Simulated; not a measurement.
# Zr2Al4C5, a composed functional: a self-consistent calculation at fixed positions

Program: an electronic-structure code (development build), plane waves with its own PAW datasets. The cell matches entry 1528898 of the Crystallography Open Database, at 1.015 times its volume per atom.

## Input

Lengths are in Å, energies in eV and positions fractional. Keys for the starting density, mixing and convergence are left out.

```yaml
crystal:
  lattice:
    - [3.338626, 0.0, 0.0]
    - [-1.669313, 2.891346, 0.0]
    - [-1.669313, 0.963782, 13.718933]
  atoms:
    - { symbol: Zr, position: [0.6298, 0.3702, 0.8894] }
    - { symbol: Al, position: [0.1752, 0.8248, 0.5256] }
    - { symbol: Al, position: [0.352, 0.648, 0.056] }
    - { symbol: C, position: [0.0, 0.0, 0.0] }
    - { symbol: C, position: [0.266, 0.734, 0.798] }
    - { symbol: Al, position: [0.0696, 0.9304, 0.2088] }
    - { symbol: Zr, position: [0.8984, 0.1016, 0.6952] }
    - { symbol: C, position: [0.5303, 0.4697, 0.5909] }
    - { symbol: C, position: [0.3993, 0.6007, 0.1979] }
    - { symbol: Al, position: [0.4502, 0.5498, 0.3506] }
    - { symbol: C, position: [0.1283, 0.8717, 0.3849] }
kpoints:
  mp_grid: { grid: [6, 6, 2], shift: [0.5, 0.5, 0.5] }
magnetization:
  spin_polarized: false
scf:
  occupations: { method: fermi_dirac }
  lower_state_search: "off"
hamiltonian:
  pseudopotentials: { kind: paw }
  xc: { exchange: { slater: 0.33, rpbe: 0.67 }, correlation: lyp }
basis:
  ecutwfc: 420
```

## Result

- Free energy: -11626.8414 eV per cell, -1056.9856 eV per atom (its zero depends on the PAW datasets)
- Energy extrapolated to zero smearing: -11626.8047 eV per cell
- Valence electrons: 56
- k-points at the start of the run: 21
- Spin: not polarised

Electrons near each atom are the smooth valence density's integral over a sphere (radii in Å: Zr 1.40, Al 1.40, C 1.06). The spheres may overlap, only waves up to 11 Å⁻¹ are summed, and the values aren't ionic charges.

| Atom | Electrons |
|---|---|
| Zr 1 | 10.25 |
| Al 2 | 2.72 |
| Al 3 | 2.91 |
| C 4 | 3.90 |
| C 5 | 3.88 |
| Al 6 | 3.05 |
| Zr 7 | 10.20 |
| C 8 | 3.86 |
| C 9 | 4.20 |
| Al 10 | 2.98 |
| C 11 | 4.04 |

Long-wave Fourier components of the smooth valence density, as its integral over the cell times exp(-iG·r), in electrons:

| h k l | d, Å | Re | Im |
|---|---|---|---|
| 0 0 1 | 13.719 | 3.99 | 12.3 |
| 0 0 2 | 6.859 | -5.20 | 2.66 |
| 0 0 3 | 4.573 | 3.21 | 3.33 |
| 0 0 4 | 3.430 | -4.69 | 6.94 |
| 0 1 0 | 2.884 | 0.07 | -1.26 |
| 1 0 0 | 2.884 | 0.07 | 1.26 |
| 1 -1 -1 | 2.884 | 0.07 | -1.26 |
| 0 1 1 | 2.863 | 4.46 | -0.72 |
| 1 0 -1 | 2.863 | 4.46 | 0.72 |
| 1 -1 0 | 2.863 | 4.46 | -0.72 |
| 0 1 -1 | 2.784 | -8.49 | -2.87 |
| 1 0 1 | 2.784 | -8.49 | 2.87 |
| 1 -1 -2 | 2.784 | -8.49 | -2.87 |
| 0 0 5 | 2.744 | 0.93 | -0.39 |

This state isn't known to be the ground state.
